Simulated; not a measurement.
# BaGd2CoO5, r2SCAN: a self-consistent calculation at fixed positions

Program: an electronic-structure code (development build), plane waves with its own PAW datasets. The cell is strained, with displaced atoms. It was generated, and needn't be a real material.

## Input

Lengths are in Å, energies in eV and positions fractional. Keys for the starting density, mixing and convergence are left out.

```yaml
crystal:
  lattice:
    - [-0.004814, 5.823009, -0.00551]
    - [3.763655, -0.003097, 0.003138]
    - [1.874585, 2.915419, -5.818976]
  atoms:
    - { symbol: Ba, position: [0.967958, 0.010399, 0.005891] }
    - { symbol: Gd, position: [0.744622, 0.212678, 0.587141] }
    - { symbol: Gd, position: [0.283863, 0.816106, 0.422875] }
    - { symbol: Co, position: [0.464226, 0.485663, 0.985497] }
    - { symbol: O, position: [0.476622, 0.970806, 0.964076] }
    - { symbol: O, position: [0.110414, 0.345525, 0.270533] }
    - { symbol: O, position: [0.604897, 0.321236, 0.319792] }
    - { symbol: O, position: [0.911545, 0.672254, 0.670003] }
    - { symbol: O, position: [0.3962, 0.654556, 0.74677] }
kpoints:
  mp_grid: { grid: [4, 5, 3], shift: [0.0, 0.0, 0.5] }
magnetization:
  spin_polarized: false
scf:
  occupations: { method: fermi_dirac, width: 0.0259 }
  lower_state_search: standard
hamiltonian:
  pseudopotentials: { kind: paw }
  xc: r2scan
basis:
  ecutwfc: 500
```

## Result

- Free energy: -32625.4243 eV per cell, -3625.0471 eV per atom (its zero depends on the PAW datasets)
- Energy extrapolated to zero smearing: -32625.4030 eV per cell
- Valence electrons: 93
- k-points at the start of the run: 31
- Spin: not polarised

Electrons near each atom are the smooth valence density's integral over a sphere (radii in Å: Ba 1.40, Gd 1.40, Co 1.39, O 0.95). The spheres may overlap, only waves up to 11 Å⁻¹ are summed, and the values aren't ionic charges.

| Atom | Electrons |
|---|---|
| Ba 1 | 7.36 |
| Gd 2 | 16.09 |
| Gd 3 | 16.01 |
| Co 4 | 17.50 |
| O 5 | 5.79 |
| O 6 | 5.69 |
| O 7 | 5.65 |
| O 8 | 5.78 |
| O 9 | 5.71 |

Long-wave Fourier components of the smooth valence density, as its integral over the cell times exp(-iG·r), in electrons:

| h k l | d, Å | Re | Im |
|---|---|---|---|
| 0 0 1 | 5.818 | -4.23 | 3.09 |
| 1 0 1 | 5.211 | -24.5 | -7.18 |
| 1 0 0 | 5.203 | -17.1 | -3.10 |
| 0 1 0 | 3.583 | -6.51 | -1.42 |
| 0 1 1 | 3.579 | -13.4 | -1.34 |
| 1 0 2 | 3.231 | 6.62 | -12.6 |
| 1 0 -1 | 3.225 | -1.49 | -2.76 |
| 1 -1 0 | 3.163 | -10.6 | 2.91 |
| 1 1 1 | 3.159 | -9.41 | 7.26 |
| 2 0 1 | 2.912 | 19.0 | 6.98 |
| 0 0 2 | 2.909 | 15.8 | 3.92 |
| 1 -1 1 | 2.782 | 25.4 | 5.80 |
| 1 1 0 | 2.776 | 27.8 | 1.16 |
| 1 -1 -1 | 2.776 | 29.6 | 5.91 |

This state isn't known to be the ground state.
